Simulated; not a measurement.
# LaS, PBE: a self-consistent calculation at fixed positions

Program: an electronic-structure code (development build), plane waves with its own PAW datasets. The cell is strained, with displaced atoms. It was generated, and needn't be a real material.

## Input

Lengths are in Å, energies in eV and positions fractional. Keys for the starting density, mixing and convergence are left out.

```yaml
crystal:
  lattice:
    - [0.081457, 3.047559, 3.115583]
    - [3.023741, 0.105337, 3.091703]
    - [2.949483, 2.949422, 0.179595]
  atoms:
    - { symbol: La, position: [0.047871, 0.980325, 0.002554] }
    - { symbol: S, position: [0.484486, 0.543328, 0.497103] }
kpoints:
  mp_grid: { grid: [5, 5, 6], shift: [0.0, 0.5, 0.0] }
magnetization:
  spin_polarized: false
scf:
  occupations: { method: fermi_dirac, width: 0.0225 }
  lower_state_search: "off"
hamiltonian:
  pseudopotentials: { kind: paw }
  xc: pbe
basis:
  ecutwfc: 420
```

## Result

- Free energy: -7156.2491 eV per cell, -3578.1245 eV per atom (its zero depends on the PAW datasets)
- Energy extrapolated to zero smearing: -7156.2474 eV per cell
- Valence electrons: 17
- k-points at the start of the run: 76
- Spin: not polarised

Electrons near each atom are the smooth valence density's integral over a sphere (radii in Å: La 1.40, S 1.32). The spheres may overlap, only waves up to 11 Å⁻¹ are summed, and the values aren't ionic charges.

| Atom | Electrons |
|---|---|
| La 1 | 8.25 |
| S 2 | 5.43 |

Long-wave Fourier components of the smooth valence density, as its integral over the cell times exp(-iG·r), in electrons:

| h k l | d, Å | Re | Im |
|---|---|---|---|
| 1 1 1 | 3.566 | 1.69 | -0.46 |
| 1 0 0 | 3.439 | 1.46 | -1.81 |
| 0 1 0 | 3.403 | 1.72 | 1.49 |
| 0 0 1 | 3.292 | 1.55 | -0.13 |
| 1 1 0 | 3.005 | 6.60 | -1.17 |
| 0 1 1 | 2.943 | 6.35 | -0.24 |
| 1 0 1 | 2.941 | 6.20 | -0.90 |
| 2 1 1 | 2.177 | 2.84 | -0.96 |
| 1 2 1 | 2.160 | 2.87 | -0.60 |
| 1 -1 0 | 2.080 | 2.38 | -0.30 |
| 1 1 2 | 2.080 | 2.52 | -0.46 |
| 1 0 -1 | 2.050 | 2.39 | -0.35 |
| 0 1 -1 | 2.034 | 2.33 | -0.05 |
| 2 2 1 | 1.868 | 0.52 | -0.23 |

This state isn't known to be the ground state.
